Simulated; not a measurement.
# Gd2Mn4, a composed functional: a self-consistent calculation at fixed positions

Program: an electronic-structure code (development build), plane waves with its own PAW datasets. The cell is a known structure type with other elements put in, at an estimated volume. It was generated, and needn't be a real material.

## Input

Lengths are in Å, energies in eV and positions fractional. Keys for the starting density, mixing and convergence are left out.

```yaml
crystal:
  lattice:
    - [0.0, 3.735243, 3.735243]
    - [3.735243, 0.0, 3.735243]
    - [3.735243, 3.735243, 0.0]
  atoms:
    - { symbol: Gd, position: [0.0, 0.0, 0.0], spin: 7.0 }
    - { symbol: Gd, position: [0.25, 0.25, 0.25], spin: 7.0 }
    - { symbol: Mn, position: [0.625, 0.625, 0.625], spin: 4.5 }
    - { symbol: Mn, position: [0.125, 0.625, 0.625], spin: 4.5 }
    - { symbol: Mn, position: [0.625, 0.625, 0.125], spin: 4.5 }
    - { symbol: Mn, position: [0.625, 0.125, 0.625], spin: 4.5 }
kpoints:
  mp_grid: { grid: [4, 4, 4], shift: [0, 0, 0] }
magnetization:
  spin_polarized: true
scf:
  occupations: { method: cold, width: 0.0594 }
hamiltonian:
  pseudopotentials: { kind: paw }
  xc: { preset: r2scan0, exx: 0.11 }
basis:
  ecutwfc: 500
```

## Result

- Free energy: -34302.9162 eV per cell, -5717.1527 eV per atom (its zero depends on the PAW datasets)
- Energy extrapolated to zero smearing: -34302.9166 eV per cell
- Valence electrons: 96
- k-points at the start of the run: 8
- Spin: collinear
- Total spin moment of the cell: about 0.2 μB

Electrons near each atom are the smooth valence density's integral over a sphere (radii in Å: Gd 1.40, Mn 1.40). The spheres may overlap, only waves up to 11 Å⁻¹ are summed, and the values aren't ionic charges. The spin moments are the program's own, from other spheres that don't overlap.

| Atom | Electrons | Spin moment, μB |
|---|---|---|
| Gd 1 | 15.94 | -7.21 |
| Gd 2 | 15.94 | 7.24 |
| Mn 3 | 14.46 | -3.77 |
| Mn 4 | 14.46 | -3.77 |
| Mn 5 | 14.46 | 3.80 |
| Mn 6 | 14.46 | 3.80 |

Long-wave Fourier components of the smooth valence density, as its integral over the cell times exp(-iG·r), in electrons:

| h k l | d, Å | Re | Im |
|---|---|---|---|
| 0 0 1 | 4.313 | -4.10 | 4.08 |
| 0 1 0 | 4.313 | -4.10 | 4.08 |
| 1 0 0 | 4.313 | -4.09 | 4.10 |
| 1 1 1 | 4.313 | -4.09 | -4.10 |
| 1 2 1 | 2.641 | 18.4 | -0.02 |
| 2 1 1 | 2.641 | 18.4 | 0.00 |
| 0 1 -1 | 2.641 | 18.4 | 0.00 |
| 1 0 -1 | 2.641 | 18.4 | 0.02 |
| 1 1 2 | 2.641 | 18.4 | -0.02 |
| 1 -1 0 | 2.641 | 18.4 | 0.02 |
| 0 1 2 | 2.252 | 19.5 | 19.5 |
| 0 2 1 | 2.252 | 19.5 | 19.5 |
| 1 0 2 | 2.252 | 19.5 | 19.4 |
| 1 1 -1 | 2.252 | 19.5 | -19.4 |

This state isn't known to be the ground state.
